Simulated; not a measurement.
# O8Cu2P2, r2SCAN: a self-consistent calculation at fixed positions

Program: an electronic-structure code (development build), plane waves with its own PAW datasets. The cell is a known structure type with other elements put in, then strained and with its atoms displaced. It was generated, and needn't be a real material.

## Input

Lengths are in Å, energies in eV and positions fractional. Keys for the starting density, mixing and convergence are left out.

```yaml
crystal:
  lattice:
    - [4.732929, 0.028736, 0.010487]
    - [1.072681, 5.493422, 0.015144]
    - [0.294334, 1.313499, 6.245662]
  atoms:
    - { symbol: O, position: [0.416647, 0.248577, 0.366564] }
    - { symbol: O, position: [0.595176, 0.734688, 0.642061] }
    - { symbol: O, position: [0.051138, 0.022135, 0.715044] }
    - { symbol: O, position: [0.961136, 0.973529, 0.293697] }
    - { symbol: O, position: [0.167629, 0.523857, 0.677616] }
    - { symbol: O, position: [0.844062, 0.487099, 0.32471] }
    - { symbol: Cu, position: [0.999476, 0.995067, 0.00157] }
    - { symbol: Cu, position: [0.511379, 0.494047, 0.501711] }
    - { symbol: O, position: [0.720409, 0.300903, 0.9778] }
    - { symbol: O, position: [0.279747, 0.711997, 0.020832] }
    - { symbol: P, position: [0.714221, 0.240566, 0.244159] }
    - { symbol: P, position: [0.270082, 0.762655, 0.763423] }
kpoints:
  mp_grid: { grid: [4, 4, 3], shift: [0.5, 0.0, 0.5] }
magnetization:
  spin_polarized: false
scf:
  occupations: { method: fermi_dirac, width: 0.0801 }
  lower_state_search: "off"
hamiltonian:
  pseudopotentials: { kind: paw }
  xc: r2scan
basis:
  ecutwfc: 500
```

## Result

- Free energy: -19323.9911 eV per cell, -1610.3326 eV per atom (its zero depends on the PAW datasets)
- Energy extrapolated to zero smearing: -19323.9904 eV per cell
- Valence electrons: 96
- k-points at the start of the run: 24
- Spin: not polarised

Electrons near each atom are the smooth valence density's integral over a sphere (radii in Å: O 0.95, Cu 1.40, P 1.39). The spheres may overlap, only waves up to 11 Å⁻¹ are summed, and the values aren't ionic charges.

| Atom | Electrons |
|---|---|
| O 1 | 5.79 |
| O 2 | 5.69 |
| O 3 | 5.81 |
| O 4 | 5.70 |
| O 5 | 5.65 |
| O 6 | 5.59 |
| Cu 7 | 19.73 |
| Cu 8 | 19.30 |
| O 9 | 5.70 |
| O 10 | 5.78 |
| P 11 | 7.48 |
| P 12 | 7.90 |

Long-wave Fourier components of the smooth valence density, as its integral over the cell times exp(-iG·r), in electrons:

| h k l | d, Å | Re | Im |
|---|---|---|---|
| 0 0 1 | 6.242 | -3.57 | 0.36 |
| 0 1 0 | 5.367 | -3.23 | 0.51 |
| 1 0 0 | 4.640 | 3.99 | 0.92 |
| 0 1 1 | 4.566 | 20.6 | 0.68 |
| 1 1 0 | 3.899 | 45.9 | -0.25 |
| 1 0 1 | 3.737 | 39.3 | -1.64 |
| 1 0 -1 | 3.710 | 20.8 | -0.83 |
| 0 1 -1 | 3.707 | 40.7 | 1.94 |
| 1 1 1 | 3.569 | 16.4 | 0.99 |
| 1 -1 0 | 3.218 | 26.5 | -3.48 |
| 0 0 2 | 3.121 | 19.9 | 0.25 |
| 1 1 -1 | 3.095 | 8.55 | -0.20 |
| 1 -1 -1 | 3.010 | -0.51 | 0.84 |
| 0 1 2 | 2.981 | 6.01 | 0.02 |

This state isn't known to be the ground state.
